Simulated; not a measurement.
# Hf2Ge2Te2, r2SCAN: a self-consistent calculation at fixed positions

Program: an electronic-structure code (development build), plane waves with its own PAW datasets. The cell is a known structure type with other elements put in, then strained and with its atoms displaced. It was generated, and needn't be a real material.

## Input

Lengths are in Å, energies in eV and positions fractional. Keys for the starting density, mixing and convergence are left out.

```yaml
crystal:
  lattice:
    - [3.73247, -0.034136, 0.003451]
    - [-0.034136, 3.820818, -0.030774]
    - [0.009151, -0.081588, 9.939054]
  atoms:
    - { symbol: Hf, position: [0.992772, 0.541679, 0.238975] }
    - { symbol: Hf, position: [0.489617, 0.988529, 0.803134] }
    - { symbol: Ge, position: [0.992704, 0.028874, 0.002037] }
    - { symbol: Ge, position: [0.45895, 0.464298, 0.98873] }
    - { symbol: Te, position: [0.004177, 0.50436, 0.644456] }
    - { symbol: Te, position: [0.480105, 0.016594, 0.345785] }
kpoints:
  mp_grid: { grid: [5, 5, 2], shift: [0.5, 0.0, 0.5] }
magnetization:
  spin_polarized: false
scf:
  occupations: { method: fermi_dirac }
  lower_state_search: "off"
hamiltonian:
  pseudopotentials: { kind: paw }
  xc: r2scan
basis:
  ecutwfc: 500
```

## Result

- Free energy: -54065.0723 eV per cell, -9010.8454 eV per atom (its zero depends on the PAW datasets)
- Energy extrapolated to zero smearing: -54065.0539 eV per cell
- Valence electrons: 112
- k-points at the start of the run: 25
- Spin: not polarised

Electrons near each atom are the smooth valence density's integral over a sphere (radii in Å: Hf 1.40, Ge 1.40, Te 1.40). The spheres may overlap, only waves up to 11 Å⁻¹ are summed, and the values aren't ionic charges.

| Atom | Electrons |
|---|---|
| Hf 1 | 23.85 |
| Hf 2 | 23.94 |
| Ge 3 | 13.21 |
| Ge 4 | 13.25 |
| Te 5 | 14.16 |
| Te 6 | 14.33 |

Long-wave Fourier components of the smooth valence density, as its integral over the cell times exp(-iG·r), in electrons:

| h k l | d, Å | Re | Im |
|---|---|---|---|
| 0 0 1 | 9.938 | 18.8 | -1.05 |
| 0 0 2 | 4.969 | -22.8 | 11.4 |
| 0 1 0 | 3.820 | 0.72 | 1.32 |
| 1 0 0 | 3.732 | 0.39 | -4.36 |
| 0 1 -1 | 3.585 | 3.04 | -21.3 |
| 0 1 1 | 3.546 | 8.30 | 15.2 |
| 1 0 1 | 3.496 | -3.78 | -22.1 |
| 1 0 -1 | 3.492 | -6.46 | 18.9 |
| 0 0 3 | 3.313 | 19.9 | 11.7 |
| 0 1 -2 | 3.053 | 0.85 | -39.0 |
| 0 1 2 | 3.005 | 3.44 | 20.4 |
| 1 0 2 | 2.986 | -0.10 | -33.9 |
| 1 0 -2 | 2.982 | -4.16 | 31.1 |
| 1 -1 0 | 2.694 | -30.1 | -4.33 |

This state isn't known to be the ground state.
